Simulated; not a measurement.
# PtCH3O, r2SCAN: a self-consistent calculation at fixed positions

Program: an electronic-structure code (development build), plane waves with its own PAW datasets. The system is an isolated atom, molecule or cluster in a periodic box.

## Input

Lengths are in Å, energies in eV and positions fractional. Keys for the starting density, mixing and convergence are left out.

```yaml
crystal:
  lattice:
    - [16.626196, 0.0, 0.0]
    - [0.0, 16.626196, 0.0]
    - [0.0, 0.0, 16.626196]
  atoms:
    - { symbol: Pt, position: [0.5, 0.5, 0.5] }
    - { symbol: C, position: [0.5, 0.5, 0.617616713] }
    - { symbol: H, position: [0.5, 0.561886629, 0.639251247] }
    - { symbol: H, position: [0.446404607, 0.469056686, 0.639251247] }
    - { symbol: H, position: [0.553595393, 0.469056686, 0.639251247] }
    - { symbol: O, position: [0.5, 0.5, 0.401862386] }
kpoints:
  mp_grid: { grid: [1, 1, 1], shift: [0.0, 0.0, 0.0] }
magnetization:
  spin_polarized: false
scf:
  occupations: { method: fermi_dirac }
  lower_state_search: "off"
hamiltonian:
  pseudopotentials: { kind: paw }
  xc: r2scan
total_charge: 1
basis:
  ecutwfc: 500
```

## Result

- Free energy: -13389.4361 eV per cell, -2231.5727 eV per atom (its zero depends on the PAW datasets)
- Energy extrapolated to zero smearing: -13389.3760 eV per cell
- Valence electrons: 30
- k-points at the start of the run: 1
- Spin: not polarised

Electrons near each atom are the smooth valence density's integral over a sphere (radii in Å: Pt 1.40, C 1.06, H 0.66, O 0.95). The spheres may overlap, only waves up to 11 Å⁻¹ are summed, and the values aren't ionic charges.

| Atom | Electrons |
|---|---|
| Pt 1 | 17.56 |
| C 2 | 4.56 |
| H 3 | 0.81 |
| H 4 | 0.81 |
| H 5 | 0.81 |
| O 6 | 5.62 |

Long-wave Fourier components of the smooth valence density, as its integral over the cell times exp(-iG·r), in electrons:

| h k l | d, Å | Re | Im |
|---|---|---|---|
| 0 0 1 | 16.626 | -26.5 | 1.30 |
| 0 1 0 | 16.626 | -29.4 | 0.00 |
| 1 0 0 | 16.626 | -29.4 | 0.00 |
| 0 1 1 | 11.757 | 26.0 | -1.19 |
| 0 1 -1 | 11.757 | 26.0 | 1.20 |
| 1 0 1 | 11.757 | 26.0 | -1.20 |
| 1 0 -1 | 11.757 | 26.0 | 1.20 |
| 1 1 0 | 11.757 | 28.9 | -0.01 |
| 1 -1 0 | 11.757 | 28.9 | 0.01 |
| 1 1 1 | 9.599 | -25.6 | 1.11 |
| 1 1 -1 | 9.599 | -25.6 | -1.09 |
| 1 -1 1 | 9.599 | -25.6 | 1.09 |
| 1 -1 -1 | 9.599 | -25.6 | -1.11 |
| 0 0 2 | 8.313 | 18.1 | -0.94 |

This state isn't known to be the ground state.
